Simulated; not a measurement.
# Br2Mg, r2SCAN: a self-consistent calculation at fixed positions

Program: an electronic-structure code (development build), plane waves with its own PAW datasets. The cell is a known structure type with other elements put in, at an estimated volume. It was generated, and needn't be a real material.

## Input

Lengths are in Å, energies in eV and positions fractional. Keys for the starting density, mixing and convergence are left out.

```yaml
crystal:
  lattice:
    - [1.878227, 3.253183, 0.0]
    - [-1.878227, 3.253183, 0.0]
    - [0.0, -2.168785, 6.126657]
  atoms:
    - { symbol: Br, position: [0.273, 0.273, 0.819] }
    - { symbol: Br, position: [0.727, 0.727, 0.181] }
    - { symbol: Mg, position: [0.0, 0.0, 0.0] }
kpoints:
  mp_grid: { grid: [6, 6, 3], shift: [0.5, 0.5, 0.5] }
magnetization:
  spin_polarized: false
scf:
  occupations: { method: methfessel_paxton, width: 0.0451 }
  lower_state_search: "off"
hamiltonian:
  pseudopotentials: { kind: paw }
  xc: r2scan
basis:
  ecutwfc: 500
```

## Result

- Free energy: -7515.7636 eV per cell, -2505.2545 eV per atom (its zero depends on the PAW datasets)
- Energy extrapolated to zero smearing: -7515.7636 eV per cell
- Valence electrons: 24
- k-points at the start of the run: 33
- Spin: not polarised

Electrons near each atom are the smooth valence density's integral over a sphere (radii in Å: Br 1.40, Mg 1.40). The spheres may overlap, only waves up to 11 Å⁻¹ are summed, and the values aren't ionic charges.

| Atom | Electrons |
|---|---|
| Br 1 | 6.36 |
| Br 2 | 6.36 |
| Mg 3 | 9.53 |

Long-wave Fourier components of the smooth valence density, as the integral over the cell of the density times exp(-iG·r), in electrons:

| h k l | d, Å | Re | Im |
|---|---|---|---|
| 0 0 1 | 6.127 | 13.6 | 0.00 |
| 0 1 0 | 3.203 | 6.32 | 0.00 |
| 1 1 -1 | 3.203 | 6.32 | 0.00 |
| 1 0 0 | 3.203 | 6.32 | 0.00 |
| 0 1 -1 | 3.067 | 1.30 | 0.00 |
| 1 0 -1 | 3.067 | 1.30 | 0.00 |
| 1 1 0 | 3.067 | 1.30 | 0.00 |
| 0 0 2 | 3.063 | 3.40 | 0.00 |
| 0 1 1 | 2.655 | 10.5 | 0.00 |
| 1 0 1 | 2.655 | 10.5 | 0.00 |
| 1 1 -2 | 2.655 | 10.5 | 0.00 |
| 0 1 -2 | 2.436 | 3.99 | 0.00 |
| 1 0 -2 | 2.436 | 3.99 | 0.00 |
| 1 1 1 | 2.436 | 3.99 | 0.00 |

This state isn't known to be the ground state.
